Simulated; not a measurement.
# Zn2Br4Cl, HSE06: a self-consistent calculation at fixed positions

Program: an electronic-structure code (development build), plane waves with its own PAW datasets. The cell is a crystal's, with a point defect. It was generated, and needn't be a real material.

## Input

Lengths are in Å, energies in eV and positions fractional. Keys for the starting density, mixing and convergence are left out.

```yaml
crystal:
  lattice:
    - [6.293296, 3.657557, -0.003776]
    - [-2.10459, 3.669378, -0.013023]
    - [2.105129, 1.19949, 6.710533]
  atoms:
    - { symbol: Zn, position: [0.994307, 0.995136, 0.999988] }
    - { symbol: Zn, position: [0.504679, 0.493934, 0.99505] }
    - { symbol: Br, position: [0.246952, 0.492379, 0.749376] }
    - { symbol: Br, position: [0.752801, 0.000239, 0.751731] }
    - { symbol: Br, position: [0.253723, 0.0075, 0.244635] }
    - { symbol: Br, position: [0.74682, 0.500813, 0.252637] }
    - { symbol: Cl, position: [0.055955, 0.460668, 0.476808] }
kpoints:
  mp_grid: { grid: [2, 3, 2], shift: [0, 0, 0] }
magnetization:
  spin_polarized: false
scf:
  occupations: { method: fermi_dirac, width: 0.0399 }
hamiltonian:
  pseudopotentials: { kind: paw }
  xc: hse06
basis:
  ecutwfc: 420
```

## Result

The hybrid ran on the mesh above. Its free energy and density were then corrected to a 3×4×3 mesh, by adding the change that a PBE run showed between the two meshes.

- Free energy: -18859.2918 eV per cell, -2694.1845 eV per atom (its zero depends on the PAW datasets)
- Valence electrons: 59
- k-points at the start of the run: 8
- Spin: not polarised

Electrons near each atom are the smooth valence density's integral over a sphere (radii in Å: Zn 1.40, Br 1.40, Cl 1.28). The spheres may overlap, only waves up to 11 Å⁻¹ are summed, and the values aren't ionic charges.

| Atom | Electrons |
|---|---|
| Zn 1 | 10.55 |
| Zn 2 | 10.62 |
| Br 3 | 5.96 |
| Br 4 | 5.96 |
| Br 5 | 5.94 |
| Br 6 | 5.96 |
| Cl 7 | 6.10 |

Long-wave Fourier components of the smooth valence density, as its integral over the cell times exp(-iG·r), in electrons:

| h k l | d, Å | Re | Im |
|---|---|---|---|
| 1 0 0 | 6.848 | 5.69 | -1.34 |
| 0 0 1 | 6.712 | 15.7 | -0.52 |
| 1 0 1 | 5.896 | -5.76 | 1.79 |
| 0 1 0 | 4.230 | -4.91 | -1.68 |
| 1 0 -1 | 4.142 | -4.37 | 2.72 |
| 1 1 0 | 3.611 | 13.4 | 1.17 |
| 0 1 -1 | 3.588 | 4.44 | 0.54 |
| 1 -1 0 | 3.587 | 14.7 | 1.91 |
| 2 0 1 | 3.581 | 14.2 | 2.63 |
| 0 1 1 | 3.569 | 4.25 | 1.36 |
| 1 0 2 | 3.522 | 3.76 | -0.27 |
| 1 1 1 | 3.439 | 7.75 | 1.14 |
| 1 -1 1 | 3.435 | 7.35 | -2.09 |
| 2 0 0 | 3.424 | 6.76 | -2.48 |

This state isn't known to be the ground state.
